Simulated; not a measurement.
# CdRb2SeO6, r2SCAN: a self-consistent calculation at fixed positions

Program: an electronic-structure code (development build), plane waves with its own PAW datasets. The cell is a crystal's, with a point defect. It was generated, and needn't be a real material.

## Input

Lengths are in Å, energies in eV and positions fractional. Keys for the starting density, mixing and convergence are left out.

```yaml
crystal:
  lattice:
    - [5.77917, -0.013862, -0.006636]
    - [-2.90159, 5.016882, 0.017322]
    - [-2.901152, 1.695352, 6.570742]
  atoms:
    - { symbol: Cd, position: [0.005276, 0.004907, 0.001203] }
    - { symbol: Rb, position: [0.80333, 0.195185, 0.409035] }
    - { symbol: Rb, position: [0.193848, 0.798355, 0.588938] }
    - { symbol: Se, position: [0.625686, 0.370017, 0.880068] }
    - { symbol: O, position: [0.740869, 0.258933, 0.77274] }
    - { symbol: O, position: [0.743893, 0.715055, 0.780333] }
    - { symbol: O, position: [0.280937, 0.260279, 0.76941] }
    - { symbol: O, position: [0.254772, 0.748673, 0.22409] }
    - { symbol: O, position: [0.715108, 0.750855, 0.219168] }
    - { symbol: O, position: [0.256428, 0.288407, 0.227569] }
kpoints:
  mp_grid: { grid: [4, 4, 3], shift: [0.5, 0.5, 0.0] }
magnetization:
  spin_polarized: false
scf:
  occupations: { method: fermi_dirac }
  lower_state_search: "off"
hamiltonian:
  pseudopotentials: { kind: paw }
  xc: r2scan
basis:
  ecutwfc: 500
```

## Result

- Free energy: -23703.3012 eV per cell, -2370.3301 eV per atom (its zero depends on the PAW datasets)
- Energy extrapolated to zero smearing: -23703.1347 eV per cell
- Valence electrons: 90
- k-points at the start of the run: 24
- Spin: not polarised

Electrons near each atom are the smooth valence density's integral over a sphere (radii in Å: Cd 1.40, Rb 1.40, Se 1.40, O 0.95). The spheres may overlap, only waves up to 11 Å⁻¹ are summed, and the values aren't ionic charges.

| Atom | Electrons |
|---|---|
| Cd 1 | 18.57 |
| Rb 2 | 7.46 |
| Rb 3 | 7.46 |
| Se 4 | 16.98 |
| O 5 | 5.80 |
| O 6 | 5.76 |
| O 7 | 5.75 |
| O 8 | 5.27 |
| O 9 | 5.26 |
| O 10 | 5.26 |

Long-wave Fourier components of the smooth valence density, as its integral over the cell times exp(-iG·r), in electrons:

| h k l | d, Å | Re | Im |
|---|---|---|---|
| 0 0 1 | 6.563 | 21.5 | 9.60 |
| 1 -1 -1 | 4.867 | 8.60 | -9.43 |
| 0 1 0 | 4.849 | 8.54 | -10.0 |
| 1 0 0 | 4.843 | 8.53 | 8.85 |
| 0 1 1 | 4.475 | 17.1 | -13.5 |
| 1 -1 0 | 4.461 | 16.6 | -12.5 |
| 1 0 -1 | 4.453 | 16.5 | 12.9 |
| 1 -1 -2 | 3.522 | -4.75 | -0.47 |
| 1 0 1 | 3.508 | -4.84 | 0.41 |
| 0 1 -1 | 3.501 | -4.68 | 0.01 |
| 0 0 2 | 3.281 | -7.59 | 10.7 |
| 0 1 2 | 3.104 | 34.7 | -8.00 |
| 1 0 -2 | 3.091 | 34.7 | 7.90 |
| 1 -1 1 | 3.090 | 34.6 | -8.03 |

This state isn't known to be the ground state.
